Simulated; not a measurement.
# As2Se4Be2, PBE with spin-orbit coupling: a self-consistent calculation at fixed positions

Program: an electronic-structure code (development build), plane waves with its own PAW datasets. The cell is a known structure type with other elements put in, at an estimated volume, with no exact symmetry. It was generated, and needn't be a real material.

## Input

Lengths are in Å, energies in eV and positions fractional. Keys for the starting density, mixing and convergence are left out.

```yaml
crystal:
  lattice:
    - [-0.00310113, 5.37802741, -0.02053126]
    - [5.9197267, -2.69245089, 0.01410799]
    - [2.09708574, 0.01770159, -4.95173913]
  atoms:
    - { symbol: As, position: [0.561314, 0.563724, 0.667477] }
    - { symbol: As, position: [0.008377, 0.564564, 0.169014] }
    - { symbol: Se, position: [0.532211, 0.489841, 0.268983] }
    - { symbol: Se, position: [0.965705, 0.496011, 0.756114] }
    - { symbol: Se, position: [0.752725, 0.978252, 0.505474] }
    - { symbol: Se, position: [0.227915, 0.980035, 0.008028] }
    - { symbol: Be, position: [0.744794, 0.004302, 0.002291] }
    - { symbol: Be, position: [0.265319, 0.004405, 0.494089] }
kpoints:
  mp_grid: { grid: [4, 4, 4], shift: [0.0, 0.0, 0.5] }
magnetization:
  noncollinear: true
  spin_orbit: true
scf:
  occupations: { method: fermi_dirac, width: 0.0426 }
hamiltonian:
  pseudopotentials: { kind: paw_fr }
  xc: pbe
basis:
  ecutwfc: 420
```

## Result

- Free energy: -31773.0358 eV per cell, -3971.6295 eV per atom (its zero depends on the PAW datasets)
- Energy extrapolated to zero smearing: -31773.0263 eV per cell
- Valence electrons: 98
- k-points at the start of the run: 32
- Spin: spinor wavefunctions, with every site's spin moment under 0.01 μB

Electrons near each atom are the smooth valence density's integral over a sphere (radii in Å: As 1.40, Se 1.40, Be 1.31). The spheres may overlap, only waves up to 11 Å⁻¹ are summed, and the values aren't ionic charges.

| Atom | Electrons |
|---|---|
| As 1 | 14.26 |
| As 2 | 14.22 |
| Se 3 | 15.13 |
| Se 4 | 15.10 |
| Se 5 | 15.10 |
| Se 6 | 15.09 |
| Be 7 | 1.29 |
| Be 8 | 1.31 |

Long-wave Fourier components of the smooth valence density, as its integral over the cell times exp(-iG·r), in electrons:

| h k l | d, Å | Re | Im |
|---|---|---|---|
| 0 1 0 | 5.451 | -21.5 | 12.5 |
| 0 0 1 | 4.953 | -1.21 | -0.25 |
| 1 -1 0 | 4.831 | 2.64 | -10.4 |
| 1 0 0 | 4.815 | 2.83 | 9.71 |
| 0 1 1 | 4.684 | 0.78 | -0.42 |
| 1 0 1 | 3.810 | 8.71 | -20.7 |
| 1 -1 -1 | 3.786 | -8.85 | -20.0 |
| 1 -1 1 | 3.203 | -18.2 | -27.2 |
| 1 0 -1 | 3.180 | 17.8 | -28.2 |
| 0 1 -1 | 3.112 | 1.33 | 0.21 |
| 1 1 1 | 3.048 | 4.90 | -22.2 |
| 1 -2 -1 | 3.044 | -5.02 | -22.2 |
| 1 -2 0 | 3.017 | 0.40 | 7.77 |
| 1 1 0 | 3.005 | -0.20 | -6.41 |

This state isn't known to be the ground state.
